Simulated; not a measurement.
# As2Fe2Li2, PBE: a self-consistent calculation at fixed positions

Program: an electronic-structure code (development build), plane waves with its own PAW datasets. The cell matches entry 4501852 of the Crystallography Open Database, at 1.012 times its volume per atom.

## Input

Lengths are in Å, energies in eV and positions fractional. Keys for the starting density, mixing and convergence are left out.

```yaml
crystal:
  lattice:
    - [3.78262, 0.0, 0.0]
    - [0.0, 3.78262, 0.0]
    - [0.0, 0.0, 6.33994]
  atoms:
    - { symbol: As, position: [0.25, 0.25, 0.23626] }
    - { symbol: As, position: [0.75, 0.75, 0.76374] }
    - { symbol: Fe, position: [0.75, 0.25, 0.0] }
    - { symbol: Fe, position: [0.25, 0.75, 0.0] }
    - { symbol: Li, position: [0.25, 0.25, 0.655] }
    - { symbol: Li, position: [0.75, 0.75, 0.345] }
kpoints:
  mp_grid: { grid: [5, 5, 3], shift: [0.5, 0.5, 0.5] }
magnetization:
  spin_polarized: false
scf:
  occupations: { method: fermi_dirac }
  lower_state_search: "off"
hamiltonian:
  pseudopotentials: { kind: paw }
  xc: pbe
basis:
  ecutwfc: 420
```

## Result

- Free energy: -19085.1469 eV per cell, -3180.8578 eV per atom (its zero depends on the PAW datasets)
- Energy extrapolated to zero smearing: -19085.0678 eV per cell
- Valence electrons: 68
- k-points at the start of the run: 12
- Spin: not polarised

Electrons near each atom are the smooth valence density's integral over a sphere (radii in Å: As 1.40, Fe 1.40, Li 1.40). The spheres may overlap, only waves up to 11 Å⁻¹ are summed, and the values aren't ionic charges.

| Atom | Electrons |
|---|---|
| As 1 | 14.32 |
| As 2 | 14.32 |
| Fe 3 | 15.93 |
| Fe 4 | 15.93 |
| Li 5 | 2.76 |
| Li 6 | 2.76 |

Long-wave Fourier components of the smooth valence density, as its integral over the cell times exp(-iG·r), in electrons:

| h k l | d, Å | Re | Im |
|---|---|---|---|
| 0 0 1 | 6.340 | 28.9 | 0.00 |
| 0 1 1 | 3.248 | -17.9 | 0.00 |
| 0 1 -1 | 3.248 | 17.9 | 0.00 |
| 1 0 1 | 3.248 | -17.9 | 0.00 |
| 1 0 -1 | 3.248 | 17.9 | 0.00 |
| 0 0 2 | 3.170 | 1.62 | 0.00 |
| 1 1 0 | 2.675 | -0.75 | 0.00 |
| 1 -1 0 | 2.675 | 0.75 | 0.00 |
| 1 1 1 | 2.464 | 20.5 | 0.00 |
| 1 1 -1 | 2.464 | 20.5 | 0.00 |
| 1 -1 1 | 2.464 | -20.5 | 0.00 |
| 1 -1 -1 | 2.464 | -20.5 | 0.00 |
| 0 1 2 | 2.430 | -5.94 | 0.00 |
| 0 1 -2 | 2.430 | 5.94 | 0.00 |

This state isn't known to be the ground state.
